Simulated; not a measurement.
# Zr4P2Bi2, a composed functional: a self-consistent calculation at fixed positions

Program: an electronic-structure code (development build), plane waves with its own PAW datasets. The cell is a known structure type with other elements put in, at an estimated volume. It was generated, and needn't be a real material.

## Input

Lengths are in Å, energies in eV and positions fractional. Keys for the starting density, mixing and convergence are left out.

```yaml
crystal:
  lattice:
    - [2.327448, 4.031255, 0.0]
    - [-2.327448, 4.031255, 0.0]
    - [0.0, 0.0, 8.888607]
  atoms:
    - { symbol: Zr, position: [0.3333, 0.3334, 0.58] }
    - { symbol: Zr, position: [0.6667, 0.6666, 0.42] }
    - { symbol: Zr, position: [0.3333, 0.3334, 0.88] }
    - { symbol: Zr, position: [0.6667, 0.6666, 0.12] }
    - { symbol: P, position: [0.3333, 0.3334, 0.24] }
    - { symbol: P, position: [0.6667, 0.6666, 0.76] }
    - { symbol: Bi, position: [0.0, 0.0, 0.229] }
    - { symbol: Bi, position: [0.0, 0.0, 0.771] }
kpoints:
  mp_grid: { grid: [5, 5, 2], shift: [0.0, 0.0, 0.5] }
magnetization:
  spin_polarized: false
scf:
  occupations: { method: gaussian, width: 0.0478 }
  lower_state_search: "off"
hamiltonian:
  pseudopotentials: { kind: paw }
  xc: { exchange: { slater: 0.64, rpw86: 0.36 }, correlation: pbe }
total_charge: -2
basis:
  ecutwfc: 420
```

## Result

- Free energy: -42168.2910 eV per cell, -5271.0364 eV per atom (its zero depends on the PAW datasets)
- Energy extrapolated to zero smearing: -42168.2848 eV per cell
- Valence electrons: 90
- k-points at the start of the run: 15
- Spin: not polarised

Electrons near each atom are the smooth valence density's integral over a sphere (radii in Å: Zr 1.40, P 1.39, Bi 1.40). The spheres may overlap, only waves up to 11 Å⁻¹ are summed, and the values aren't ionic charges.

| Atom | Electrons |
|---|---|
| Zr 1 | 10.36 |
| Zr 2 | 10.36 |
| Zr 3 | 10.46 |
| Zr 4 | 10.46 |
| P 5 | 4.73 |
| P 6 | 4.73 |
| Bi 7 | 13.27 |
| Bi 8 | 13.27 |

Long-wave Fourier components of the smooth valence density, as its integral over the cell times exp(-iG·r), in electrons:

| h k l | d, Å | Re | Im |
|---|---|---|---|
| 0 0 1 | 8.889 | 0.93 | 0.00 |
| 0 0 2 | 4.444 | -17.2 | 0.00 |
| 0 1 0 | 4.031 | 1.76 | 0.00 |
| 1 0 0 | 4.031 | 1.78 | 0.00 |
| 1 1 0 | 4.031 | 1.78 | 0.00 |
| 0 1 1 | 3.671 | 14.0 | 0.00 |
| 0 1 -1 | 3.671 | -7.10 | 0.00 |
| 1 0 1 | 3.671 | 14.0 | 0.00 |
| 1 0 -1 | 3.671 | -7.10 | 0.00 |
| 1 1 1 | 3.671 | -7.10 | 0.00 |
| 1 1 -1 | 3.671 | 14.0 | 0.00 |
| 0 1 2 | 2.986 | -15.6 | 0.00 |
| 0 1 -2 | 2.986 | -18.0 | 0.00 |
| 1 0 2 | 2.986 | -15.6 | 0.00 |

This state isn't known to be the ground state.
